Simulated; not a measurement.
# BaAg2S2, a composed functional: a self-consistent calculation at fixed positions

Program: an electronic-structure code (development build), plane waves with its own PAW datasets. The cell is strained, with displaced atoms. It was generated, and needn't be a real material.

## Input

Lengths are in Å, energies in eV and positions fractional. Keys for the starting density, mixing and convergence are left out.

```yaml
crystal:
  lattice:
    - [4.361128, 0.002202, -0.007477]
    - [-2.178656, 3.805103, -0.027124]
    - [-0.012263, -0.058451, 7.249334]
  atoms:
    - { symbol: Ba, position: [0.974069, 0.988817, 0.003908] }
    - { symbol: Ag, position: [0.320122, 0.65025, 0.623792] }
    - { symbol: Ag, position: [0.65659, 0.293402, 0.372759] }
    - { symbol: S, position: [0.328634, 0.639325, 0.250056] }
    - { symbol: S, position: [0.643963, 0.324395, 0.751311] }
kpoints:
  mp_grid: { grid: [3, 3, 2], shift: [0, 0, 0] }
magnetization:
  spin_polarized: false
scf:
  occupations: { method: cold, width: 0.2533 }
hamiltonian:
  pseudopotentials: { kind: paw }
  xc:
    exchange: pbe
    correlation: pbe
    exx: { coeff: 0.173, omega: 0.169 }
basis:
  ecutwfc: 420
```

## Result

The hybrid ran on the mesh above. Its free energy and density were then corrected to a 5×5×3 mesh, by adding the change that a PBE run showed between the two meshes.

- Free energy: -22948.1240 eV per cell, -4589.6248 eV per atom (its zero depends on the PAW datasets)
- Valence electrons: 60
- k-points at the start of the run: 10
- Spin: not polarised

Electrons near each atom are the smooth valence density's integral over a sphere (radii in Å: Ba 1.40, Ag 1.40, S 1.32). The spheres may overlap, only waves up to 11 Å⁻¹ are summed, and the values aren't ionic charges.

| Atom | Electrons |
|---|---|
| Ba 1 | 7.39 |
| Ag 2 | 17.98 |
| Ag 3 | 17.98 |
| S 4 | 5.35 |
| S 5 | 5.33 |

Long-wave Fourier components of the smooth valence density, as the integral over the cell of the density times exp(-iG·r), in electrons:

| h k l | d, Å | Re | Im |
|---|---|---|---|
| 0 0 1 | 7.249 | -16.7 | -0.45 |
| 0 1 0 | 3.806 | -11.6 | -2.35 |
| 1 0 0 | 3.786 | -13.4 | -0.59 |
| 1 -1 0 | 3.782 | -14.6 | 2.26 |
| 0 0 2 | 3.624 | -2.61 | -0.18 |
| 0 1 -1 | 3.392 | 24.3 | 4.04 |
| 1 0 -1 | 3.371 | 1.94 | 0.79 |
| 1 -1 1 | 3.360 | 5.03 | 0.55 |
| 0 1 1 | 3.347 | 0.40 | -0.93 |
| 1 -1 -1 | 3.346 | 24.9 | -2.45 |
| 1 0 1 | 3.341 | 24.9 | 2.34 |
| 0 1 -2 | 2.646 | -15.6 | -2.61 |
| 1 0 -2 | 2.632 | 24.9 | 1.79 |
| 1 -1 2 | 2.624 | 23.1 | -1.50 |

This state isn't known to be the ground state.
